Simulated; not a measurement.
# K2Ti2Sb2, PBE: a self-consistent calculation at fixed positions

Program: an electronic-structure code (development build), plane waves with its own PAW datasets. The cell is a known structure type with other elements put in, at an estimated volume. It was generated, and needn't be a real material.

## Input

Lengths are in Å, energies in eV and positions fractional. Keys for the starting density, mixing and convergence are left out.

```yaml
crystal:
  lattice:
    - [2.1047535, 3.64553828, 0.0]
    - [-2.1047535, 3.64553828, 0.0]
    - [0.0, 0.0, 12.71657927]
  atoms:
    - { symbol: K, position: [0.3333, 0.3334, 0.7018] }
    - { symbol: K, position: [0.6666, 0.6667, 0.2018] }
    - { symbol: Ti, position: [0.0, 0.0, 0.0], spin: 1, spin_axis: [0.0, 0.0, 1.0] }
    - { symbol: Ti, position: [0.0, 0.0, 0.5], spin: 1, spin_axis: [0.0, 0.0, 1.0] }
    - { symbol: Sb, position: [0.3333, 0.3334, 0.3923] }
    - { symbol: Sb, position: [0.6666, 0.6667, 0.8923] }
kpoints:
  mp_grid: { grid: [5, 5, 2], shift: [0.0, 0.0, 0.5] }
magnetization:
  noncollinear: true
  spin_orbit: false
scf:
  occupations: { method: fermi_dirac }
hamiltonian:
  pseudopotentials: { kind: paw }
  xc: pbe
basis:
  ecutwfc: 420
```

## Result

- Free energy: -21042.5003 eV per cell, -3507.0834 eV per atom (its zero depends on the PAW datasets)
- Energy extrapolated to zero smearing: -21042.4035 eV per cell
- Valence electrons: 72
- k-points at the start of the run: 15
- Spin: spinor wavefunctions
- Total spin moment of the cell: about (0.0, 0.0, 3.9) μB

Electrons near each atom are the smooth valence density's integral over a sphere (radii in Å: K 1.40, Ti 1.40, Sb 1.40). The spheres may overlap, only waves up to 11 Å⁻¹ are summed, and the values aren't ionic charges. The spin moments are the program's own, under a smooth weight round each atom that overlaps its neighbours', so an atom can show some of a neighbour's spin and they needn't add up to the total.

| Atom | Electrons | Spin moment (x, y, z), μB |
|---|---|---|
| K 1 | 7.87 | 0.00, 0.00, 0.05 |
| K 2 | 7.87 | 0.00, 0.00, 0.05 |
| Ti 3 | 10.63 | 0.00, 0.00, 1.12 |
| Ti 4 | 10.63 | 0.00, 0.00, 1.12 |
| Sb 5 | 13.24 | 0.00, 0.00, -0.05 |
| Sb 6 | 13.24 | 0.00, 0.00, -0.05 |

Long-wave Fourier components of the smooth valence density, as its integral over the cell times exp(-iG·r), in electrons:

| h k l | d, Å | Re | Im |
|---|---|---|---|
| 0 0 2 | 6.358 | 14.2 | 17.2 |
| 0 1 0 | 3.646 | 0.41 | 0.01 |
| 1 0 0 | 3.646 | 0.41 | -0.01 |
| 1 1 0 | 3.646 | 0.41 | 0.00 |
| 0 1 1 | 3.504 | -1.44 | 16.5 |
| 0 1 -1 | 3.504 | 1.45 | 16.5 |
| 1 0 1 | 3.504 | -1.45 | 16.5 |
| 1 0 -1 | 3.504 | 1.44 | 16.5 |
| 1 1 1 | 3.504 | 1.45 | -16.5 |
| 1 1 -1 | 3.504 | -1.45 | -16.5 |
| 0 0 4 | 3.179 | 1.97 | 17.9 |
| 0 1 2 | 3.163 | 17.4 | -6.00 |
| 0 1 -2 | 3.163 | 17.4 | 6.00 |
| 1 0 2 | 3.163 | 17.4 | -6.00 |

This state isn't known to be the ground state.
